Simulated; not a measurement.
# Au3Zr, HSE06: a self-consistent calculation at fixed positions

Program: an electronic-structure code (development build), plane waves with its own PAW datasets. The cell is a crystal's, with a point defect. It was generated, and needn't be a real material.

## Input

Lengths are in Å, energies in eV and positions fractional. Keys for the starting density, mixing and convergence are left out.

```yaml
crystal:
  lattice:
    - [4.237365, -0.02586, -0.051496]
    - [-0.02586, 4.197094, -0.026961]
    - [-0.051496, -0.026961, 4.259398]
  atoms:
    - { symbol: Au, position: [0.952299, 0.505473, 0.558712] }
    - { symbol: Au, position: [0.468691, 0.052539, 0.558247] }
    - { symbol: Au, position: [0.430493, 0.546977, 0.969456] }
    - { symbol: Zr, position: [0.972609, 0.011227, 0.043649] }
kpoints:
  mp_grid: { grid: [3, 3, 3], shift: [0, 0, 0] }
magnetization:
  spin_polarized: false
scf:
  occupations: { method: fermi_dirac }
hamiltonian:
  pseudopotentials: { kind: paw }
  xc: hse06
basis:
  ecutwfc: 420
```

## Result

The hybrid ran on the mesh above. Its free energy and density were then corrected to a 4×4×4 mesh, by adding the change that a PBE run showed between the two meshes.

- Free energy: -43643.2149 eV per cell, -10910.8037 eV per atom (its zero depends on the PAW datasets)
- Valence electrons: 69
- k-points at the start of the run: 14
- Spin: not polarised

Electrons near each atom are the smooth valence density's integral over a sphere (radii in Å: Au 1.40, Zr 1.40). The spheres may overlap, only waves up to 11 Å⁻¹ are summed, and the values aren't ionic charges.

| Atom | Electrons |
|---|---|
| Au 1 | 17.98 |
| Au 2 | 17.97 |
| Au 3 | 18.02 |
| Zr 4 | 9.79 |

Long-wave Fourier components of the smooth valence density, as its integral over the cell times exp(-iG·r), in electrons:

| h k l | d, Å | Re | Im |
|---|---|---|---|
| 0 0 1 | 4.258 | -5.39 | 11.3 |
| 1 0 0 | 4.236 | -5.90 | -3.43 |
| 0 1 0 | 4.197 | -6.95 | -0.52 |
| 1 0 -1 | 3.040 | -5.46 | -1.46 |
| 0 1 -1 | 3.009 | -5.35 | 10.1 |
| 1 -1 0 | 3.000 | -6.90 | -0.47 |
| 0 1 1 | 2.970 | -4.40 | 2.24 |
| 1 0 1 | 2.967 | -3.85 | -8.54 |
| 1 1 0 | 2.963 | -5.54 | 0.70 |
| 1 1 -1 | 2.462 | 30.6 | 9.03 |
| 1 -1 -1 | 2.462 | 25.2 | 20.6 |
| 1 -1 1 | 2.443 | 28.8 | 8.51 |
| 1 1 1 | 2.403 | 30.2 | -3.12 |
| 0 0 2 | 2.129 | 21.8 | -9.41 |

This state isn't known to be the ground state.
